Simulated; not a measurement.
# C, a composed functional: a self-consistent calculation at fixed positions

Program: an electronic-structure code (development build), plane waves with its own PAW datasets. The system is an isolated atom, molecule or cluster in a periodic box.

## Input

Lengths are in Å, energies in eV and positions fractional. Keys for the starting density, mixing and convergence are left out.

```yaml
crystal:
  lattice:
    - [11.685356, 0.0, 0.0]
    - [0.0, 10.221446, 0.0]
    - [0.0, 0.0, 11.148338]
  atoms:
    - { symbol: C, position: [0.7632, 0.228821, 0.860311] }
kpoints:
  mp_grid: { grid: [1, 1, 1], shift: [0.0, 0.0, 0.0] }
magnetization:
  spin_polarized: false
scf:
  occupations: { method: fermi_dirac, width: 0.0362 }
  lower_state_search: "off"
hamiltonian:
  pseudopotentials: { kind: paw }
  xc: { exchange: r2scan, correlation: pbesol }
basis:
  ecutwfc: 500
```

## Result

- Free energy: -242.5947 eV per cell, -242.5947 eV per atom (its zero depends on the PAW datasets)
- Energy extrapolated to zero smearing: -242.5255 eV per cell
- Valence electrons: 4
- k-points at the start of the run: 1
- Spin: not polarised

Electrons near each atom are the smooth valence density's integral over a sphere (radii in Å: C 1.06). The spheres may overlap, only waves up to 11 Å⁻¹ are summed, and the values aren't ionic charges.

| Atom | Electrons |
|---|---|
| C 1 | 2.86 |

Long-wave Fourier components of the smooth valence density, as its integral over the cell times exp(-iG·r), in electrons:

| h k l | d, Å | Re | Im |
|---|---|---|---|
| 1 0 0 | 11.685 | 0.32 | 3.80 |
| 0 0 1 | 11.148 | 2.43 | 2.92 |
| 0 1 0 | 10.221 | 0.50 | -3.73 |
| 1 0 1 | 8.066 | -2.59 | 2.54 |
| 1 0 -1 | 8.066 | 2.97 | 2.08 |
| 1 1 0 | 7.694 | 3.59 | 0.18 |
| 1 -1 0 | 7.694 | -3.51 | 0.77 |
| 0 1 1 | 7.534 | 3.03 | -1.90 |
| 0 1 -1 | 7.534 | -2.42 | -2.63 |
| 1 1 1 | 6.332 | 2.05 | 2.73 |
| 1 1 -1 | 6.332 | 2.31 | -2.51 |
| 1 -1 1 | 6.332 | -2.70 | -2.10 |
| 1 -1 -1 | 6.332 | -1.57 | 3.03 |
| 2 0 0 | 5.843 | -3.28 | 0.55 |

A later search on this cell and these settings reached a state 98 meV per atom lower, so the state above isn't the ground state.
